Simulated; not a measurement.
# K4, PBEsol: a self-consistent calculation at fixed positions

Program: an electronic-structure code (development build), plane waves with its own PAW datasets. The cell is a known structure type with other elements put in, at an estimated volume. It was generated, and needn't be a real material.

## Input

Lengths are in Å, energies in eV and positions fractional. Keys for the starting density, mixing and convergence are left out.

```yaml
crystal:
  lattice:
    - [1.884766, 3.264509, 0.0]
    - [-1.884766, 3.264509, 0.0]
    - [0.0, 0.0, 12.207036]
  atoms:
    - { symbol: K, position: [0.0, 0.0, 0.0] }
    - { symbol: K, position: [0.0, 0.0, 0.5] }
    - { symbol: K, position: [0.33333, 0.33334, 0.75] }
    - { symbol: K, position: [0.66666, 0.66667, 0.25] }
kpoints:
  mp_grid: { grid: [6, 6, 2], shift: [0.0, 0.0, 0.0] }
magnetization:
  spin_polarized: false
scf:
  occupations: { method: fermi_dirac, width: 0.0645 }
  lower_state_search: "off"
hamiltonian:
  pseudopotentials: { kind: paw }
  xc: pbesol
basis:
  ecutwfc: 420
```

## Result

- Free energy: -6062.1700 eV per cell, -1515.5425 eV per atom (its zero depends on the PAW datasets)
- Energy extrapolated to zero smearing: -6062.1526 eV per cell
- Valence electrons: 36
- k-points at the start of the run: 14
- Spin: not polarised

Electrons near each atom are the smooth valence density's integral over a sphere (radii in Å: K 1.40). The spheres may overlap, only waves up to 11 Å⁻¹ are summed, and the values aren't ionic charges.

| Atom | Electrons |
|---|---|
| K 1 | 7.88 |
| K 2 | 7.88 |
| K 3 | 7.88 |
| K 4 | 7.88 |

Long-wave Fourier components of the smooth valence density, as its integral over the cell times exp(-iG·r), in electrons:

| h k l | d, Å | Re | Im |
|---|---|---|---|
| 0 1 0 | 3.264 | 5.33 | 0.00 |
| 1 1 0 | 3.264 | 5.33 | 0.00 |
| 1 0 0 | 3.264 | 5.33 | 0.00 |
| 1 1 1 | 3.154 | -9.00 | 0.00 |
| 1 1 -1 | 3.154 | 9.00 | 0.00 |
| 0 1 1 | 3.154 | 9.00 | 0.00 |
| 0 1 -1 | 3.154 | -9.00 | 0.00 |
| 1 0 1 | 3.154 | 9.00 | 0.00 |
| 1 0 -1 | 3.154 | -9.00 | 0.00 |
| 0 0 4 | 3.052 | 20.3 | 0.00 |
| 0 1 2 | 2.879 | 14.5 | 0.00 |
| 0 1 -2 | 2.879 | 14.5 | 0.00 |
| 1 1 2 | 2.879 | 14.5 | 0.00 |
| 1 1 -2 | 2.879 | 14.5 | 0.00 |

This state isn't known to be the ground state.
